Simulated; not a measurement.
# PdCoO2, a composed functional: a self-consistent calculation at fixed positions

Program: an electronic-structure code (development build), plane waves with its own PAW datasets. The cell is strained, with displaced atoms. It was generated, and needn't be a real material.

## Input

Lengths are in Å, energies in eV and positions fractional. Keys for the starting density, mixing and convergence are left out.

```yaml
crystal:
  lattice:
    - [1.399235, 2.439391, 0.007659]
    - [-1.41265, 2.447136, 0.010461]
    - [-0.001398, -1.606926, 5.903994]
  atoms:
    - { symbol: Pd, position: [0.014, 0.942573, 0.024337], spin: 1.0 }
    - { symbol: Co, position: [0.517687, 0.501913, 0.511235], spin: -3.0 }
    - { symbol: O, position: [0.142244, 0.05455, 0.348813], spin: 0.0 }
    - { symbol: O, position: [0.884317, 0.920266, 0.673327], spin: 0.0 }
kpoints:
  mp_grid: { grid: [5, 5, 2], shift: [0, 0, 0] }
magnetization:
  spin_polarized: true
scf:
  occupations: { method: fermi_dirac }
hamiltonian:
  pseudopotentials: { kind: paw }
  xc:
    exchange: pbe
    correlation: pbe
    exx: { coeff: 0.423, omega: 0.213 }
basis:
  ecutwfc: 420
```

## Result

The hybrid ran on the mesh above. Its free energy and density were then corrected to a 7×7×3 mesh, by adding the change that a PBE run showed between the two meshes.

- Free energy: -13233.7041 eV per cell, -3308.4260 eV per atom (its zero depends on the PAW datasets)
- Valence electrons: 47
- k-points at the start of the run: 26
- Spin: collinear
- Total spin moment of the cell: about -0.4 μB

Electrons near each atom are the smooth valence density's integral over a sphere (radii in Å: Pd 1.40, Co 1.39, O 0.95). The spheres may overlap, only waves up to 11 Å⁻¹ are summed, and the values aren't ionic charges. The spin moments are the program's own, from other spheres that don't overlap.

| Atom | Electrons | Spin moment, μB |
|---|---|---|
| Pd 1 | 17.48 | -0.29 |
| Co 2 | 18.19 | 0.00 |
| O 3 | 5.91 | -0.01 |
| O 4 | 5.84 | 0.00 |

Long-wave Fourier components of the smooth valence density, as its integral over the cell times exp(-iG·r), in electrons:

| h k l | d, Å | Re | Im |
|---|---|---|---|
| 0 0 1 | 5.910 | -5.48 | -0.92 |
| 0 0 2 | 2.955 | 19.3 | -4.68 |
| 0 1 0 | 2.422 | 4.72 | 4.01 |
| 1 1 -1 | 2.418 | 2.32 | 4.77 |
| 1 0 0 | 2.409 | 3.61 | -0.04 |
| 1 1 0 | 2.360 | 22.0 | 1.12 |
| 0 1 -1 | 2.352 | 17.8 | 4.98 |
| 1 0 -1 | 2.344 | 21.7 | 0.13 |
| 0 1 1 | 2.144 | 12.6 | 0.78 |
| 1 0 1 | 2.134 | 11.4 | -2.79 |
| 1 1 -2 | 2.133 | 10.4 | 3.73 |
| 1 1 1 | 2.019 | -7.94 | 3.20 |
| 0 1 -2 | 2.007 | -8.18 | 2.39 |
| 1 0 -2 | 2.003 | -8.05 | 1.01 |

This state isn't known to be the ground state.
